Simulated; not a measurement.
# Rb2Hg3Cl8S2, LDA: a self-consistent calculation at fixed positions

Program: an electronic-structure code (development build), plane waves with its own PAW datasets. The cell is a known structure type with other elements put in, then strained and with its atoms displaced. It was generated, and needn't be a real material.

## Input

Lengths are in Å, energies in eV and positions fractional. Keys for the starting density, mixing and convergence are left out.

```yaml
crystal:
  lattice:
    - [0.111348, 7.571563, 0.001559]
    - [6.49603, -3.688224, -0.172513]
    - [4.425218, 0.060873, -8.364545]
  atoms:
    - { symbol: Rb, position: [0.146228, 0.288146, 0.561276] }
    - { symbol: Rb, position: [0.878639, 0.763688, 0.408977] }
    - { symbol: Hg, position: [0.468183, 0.450197, 0.003336] }
    - { symbol: Hg, position: [0.964168, 0.457653, 0.058694] }
    - { symbol: Hg, position: [0.465688, 0.959466, 0.021444] }
    - { symbol: Cl, position: [0.768042, 0.006852, 0.521016] }
    - { symbol: Cl, position: [0.260806, 0.028764, 0.523019] }
    - { symbol: Cl, position: [0.462788, 0.361783, 0.732645] }
    - { symbol: Cl, position: [0.111005, 0.651101, 0.299253] }
    - { symbol: Cl, position: [0.567357, 0.595956, 0.276348] }
    - { symbol: Cl, position: [0.936687, 0.448893, 0.664678] }
    - { symbol: Cl, position: [0.004631, 0.912091, 0.858027] }
    - { symbol: Cl, position: [0.057175, 0.113161, 0.137987] }
    - { symbol: S, position: [0.655724, 0.205028, 0.10572] }
    - { symbol: S, position: [0.404043, 0.763981, 0.852559] }
kpoints:
  mp_grid: { grid: [3, 3, 3], shift: [0.5, 0.5, 0.5] }
magnetization:
  spin_polarized: false
scf:
  occupations: { method: gaussian, width: 0.0209 }
  lower_state_search: "off"
hamiltonian:
  pseudopotentials: { kind: paw }
  xc: lda
basis:
  ecutwfc: 420
```

## Result

- Free energy: -57001.6915 eV per cell, -3800.1128 eV per atom (its zero depends on the PAW datasets)
- Energy extrapolated to zero smearing: -57001.6875 eV per cell
- Valence electrons: 146
- k-points at the start of the run: 14
- Spin: not polarised

Electrons near each atom are the smooth valence density's integral over a sphere (radii in Å: Rb 1.40, Hg 1.40, Cl 1.28, S 1.32). The spheres may overlap, only waves up to 11 Å⁻¹ are summed, and the values aren't ionic charges.

| Atom | Electrons |
|---|---|
| Rb 1 | 7.65 |
| Rb 2 | 7.70 |
| Hg 3 | 18.44 |
| Hg 4 | 18.69 |
| Hg 5 | 18.64 |
| Cl 6 | 6.03 |
| Cl 7 | 5.99 |
| Cl 8 | 6.03 |
| Cl 9 | 6.11 |
| Cl 10 | 6.07 |
| Cl 11 | 6.02 |
| Cl 12 | 6.02 |
| Cl 13 | 6.16 |
| S 14 | 5.78 |
| S 15 | 5.02 |

Long-wave Fourier components of the smooth valence density, as its integral over the cell times exp(-iG·r), in electrons:

| h k l | d, Å | Re | Im |
|---|---|---|---|
| 0 0 1 | 8.246 | 36.0 | -8.54 |
| 1 0 0 | 6.388 | -3.74 | -5.49 |
| 0 1 1 | 6.383 | -6.20 | -1.17 |
| 1 -1 0 | 6.233 | -4.72 | -3.08 |
| 1 0 1 | 5.888 | -19.4 | -8.27 |
| 1 -1 -1 | 5.776 | -20.5 | -7.10 |
| 0 1 0 | 5.709 | -12.2 | -5.42 |
| 0 1 2 | 4.572 | -23.3 | -3.61 |
| 1 0 -1 | 4.491 | -29.6 | 2.54 |
| 1 -1 1 | 4.432 | -19.0 | 5.40 |
| 0 0 2 | 4.123 | 39.4 | -17.3 |
| 1 0 2 | 3.997 | -11.0 | -9.45 |
| 1 -1 -2 | 3.964 | -15.9 | -13.9 |
| 0 1 -1 | 3.886 | -17.7 | -8.21 |

This state isn't known to be the ground state.
